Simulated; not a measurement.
# Rh3In3Tm3, PBE: a self-consistent calculation at fixed positions

Program: an electronic-structure code (development build), plane waves with its own PAW datasets. The cell matches entry 1534754 of the Crystallography Open Database, at 0.994 times its volume per atom.

## Input

Lengths are in Å, energies in eV and positions fractional. Keys for the starting density, mixing and convergence are left out.

```yaml
crystal:
  lattice:
    - [3.728184, 6.457402, 0.0]
    - [-3.728184, 6.457402, 0.0]
    - [0.0, 0.0, 3.796893]
  atoms:
    - { symbol: Rh, position: [0.0, 0.0, 0.5] }
    - { symbol: In, position: [0.74116, 0.25884, 0.0] }
    - { symbol: In, position: [0.25884, 0.0, 0.0] }
    - { symbol: In, position: [0.0, 0.74116, 0.0] }
    - { symbol: Tm, position: [0.40473, 0.59527, 0.5] }
    - { symbol: Tm, position: [0.59527, 0.0, 0.5] }
    - { symbol: Tm, position: [0.0, 0.40473, 0.5] }
    - { symbol: Rh, position: [0.3333, 0.3334, 0.0] }
    - { symbol: Rh, position: [0.6667, 0.6666, 0.0] }
kpoints:
  mp_grid: { grid: [3, 3, 5], shift: [0.0, 0.0, 0.5] }
magnetization:
  spin_polarized: false
scf:
  occupations: { method: fermi_dirac }
  lower_state_search: "off"
hamiltonian:
  pseudopotentials: { kind: paw }
  xc: pbe
basis:
  ecutwfc: 420
```

## Result

- Free energy: -74741.9492 eV per cell, -8304.6610 eV per atom (its zero depends on the PAW datasets)
- Energy extrapolated to zero smearing: -74741.3680 eV per cell
- Valence electrons: 159
- k-points at the start of the run: 12
- Spin: not polarised

Electrons near each atom are the smooth valence density's integral over a sphere (radii in Å: Rh 1.40, In 1.40, Tm 1.40). The spheres may overlap, only waves up to 11 Å⁻¹ are summed, and the values aren't ionic charges.

| Atom | Electrons |
|---|---|
| Rh 1 | 16.45 |
| In 2 | 11.68 |
| In 3 | 11.68 |
| In 4 | 11.68 |
| Tm 5 | 20.95 |
| Tm 6 | 20.95 |
| Tm 7 | 20.95 |
| Rh 8 | 16.29 |
| Rh 9 | 16.29 |

Long-wave Fourier components of the smooth valence density, as its integral over the cell times exp(-iG·r), in electrons:

| h k l | d, Å | Re | Im |
|---|---|---|---|
| 0 1 0 | 6.457 | -3.51 | 0.00 |
| 1 0 0 | 6.457 | -3.49 | 0.00 |
| 1 1 0 | 6.457 | -3.49 | 0.00 |
| 0 0 1 | 3.797 | -13.4 | 0.00 |
| 1 2 0 | 3.728 | 5.16 | 17.4 |
| 1 -1 0 | 3.728 | 5.16 | 17.4 |
| 2 1 0 | 3.728 | 5.16 | -17.4 |
| 0 1 1 | 3.273 | -5.09 | 0.00 |
| 0 1 -1 | 3.273 | -5.09 | 0.00 |
| 1 0 1 | 3.273 | -5.07 | 0.00 |
| 1 0 -1 | 3.273 | -5.07 | 0.00 |
| 1 1 1 | 3.273 | -5.07 | 0.00 |
| 1 1 -1 | 3.273 | -5.07 | 0.00 |
| 0 2 0 | 3.229 | 20.5 | 0.00 |

This state isn't known to be the ground state.
